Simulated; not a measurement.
# H2Ge2Sr2Ga2, a composed functional: a self-consistent calculation at fixed positions

Program: an electronic-structure code (development build), plane waves with its own PAW datasets. The cell is strained, with displaced atoms. It was generated, and needn't be a real material.

## Input

Lengths are in Å, energies in eV and positions fractional. Keys for the starting density, mixing and convergence are left out.

```yaml
crystal:
  lattice:
    - [6.390337, 3.550468, 0.047069]
    - [-2.08216, 3.467412, 0.020099]
    - [0.01593, 0.036613, 4.989708]
  atoms:
    - { symbol: H, position: [0.336115, 0.013542, 0.906391] }
    - { symbol: H, position: [0.832031, 0.499598, 0.921743] }
    - { symbol: Ge, position: [0.162885, 0.501481, 0.435023] }
    - { symbol: Ge, position: [0.670343, 0.005434, 0.433704] }
    - { symbol: Sr, position: [0.993847, 0.996293, 0.98209] }
    - { symbol: Sr, position: [0.488137, 0.507057, 0.989956] }
    - { symbol: Ga, position: [0.325648, 0.995885, 0.559746] }
    - { symbol: Ga, position: [0.831897, 0.489273, 0.560732] }
kpoints:
  mp_grid: { grid: [3, 5, 4], shift: [0.5, 0.0, 0.0] }
magnetization:
  spin_polarized: false
scf:
  occupations: { method: fermi_dirac }
  lower_state_search: "off"
hamiltonian:
  pseudopotentials: { kind: paw }
  xc: { exchange: slater, correlation: lyp }
basis:
  ecutwfc: 420
```

## Result

- Free energy: -22540.8500 eV per cell, -2817.6062 eV per atom (its zero depends on the PAW datasets)
- Energy extrapolated to zero smearing: -22540.8480 eV per cell
- Valence electrons: 76
- k-points at the start of the run: 31
- Spin: not polarised

Electrons near each atom are the smooth valence density's integral over a sphere (radii in Å: H 0.66, Ge 1.40, Sr 1.40, Ga 1.40). The spheres may overlap, only waves up to 11 Å⁻¹ are summed, and the values aren't ionic charges.

| Atom | Electrons |
|---|---|
| H 1 | 0.66 |
| H 2 | 0.65 |
| Ge 3 | 13.12 |
| Ge 4 | 13.09 |
| Sr 5 | 8.11 |
| Sr 6 | 8.10 |
| Ga 7 | 12.31 |
| Ga 8 | 12.32 |

Long-wave Fourier components of the smooth valence density, as its integral over the cell times exp(-iG·r), in electrons:

| h k l | d, Å | Re | Im |
|---|---|---|---|
| 1 0 0 | 7.306 | 0.94 | -0.20 |
| 0 0 1 | 4.989 | -27.0 | 0.74 |
| 1 0 1 | 4.146 | -0.51 | 0.11 |
| 1 0 -1 | 4.095 | -1.02 | -0.47 |
| 0 1 0 | 4.042 | 0.02 | -0.36 |
| 2 0 0 | 3.653 | -11.3 | 0.69 |
| 1 -1 0 | 3.588 | -11.0 | 0.67 |
| 1 1 0 | 3.487 | -8.69 | 0.04 |
| 0 1 1 | 3.156 | 0.00 | 1.05 |
| 0 1 -1 | 3.125 | -0.10 | 0.68 |
| 2 0 1 | 2.966 | 13.4 | 4.01 |
| 2 0 -1 | 2.929 | 39.0 | 2.60 |
| 1 -1 -1 | 2.917 | 13.1 | -2.19 |
| 1 -1 1 | 2.910 | 38.6 | -0.10 |

This state isn't known to be the ground state.
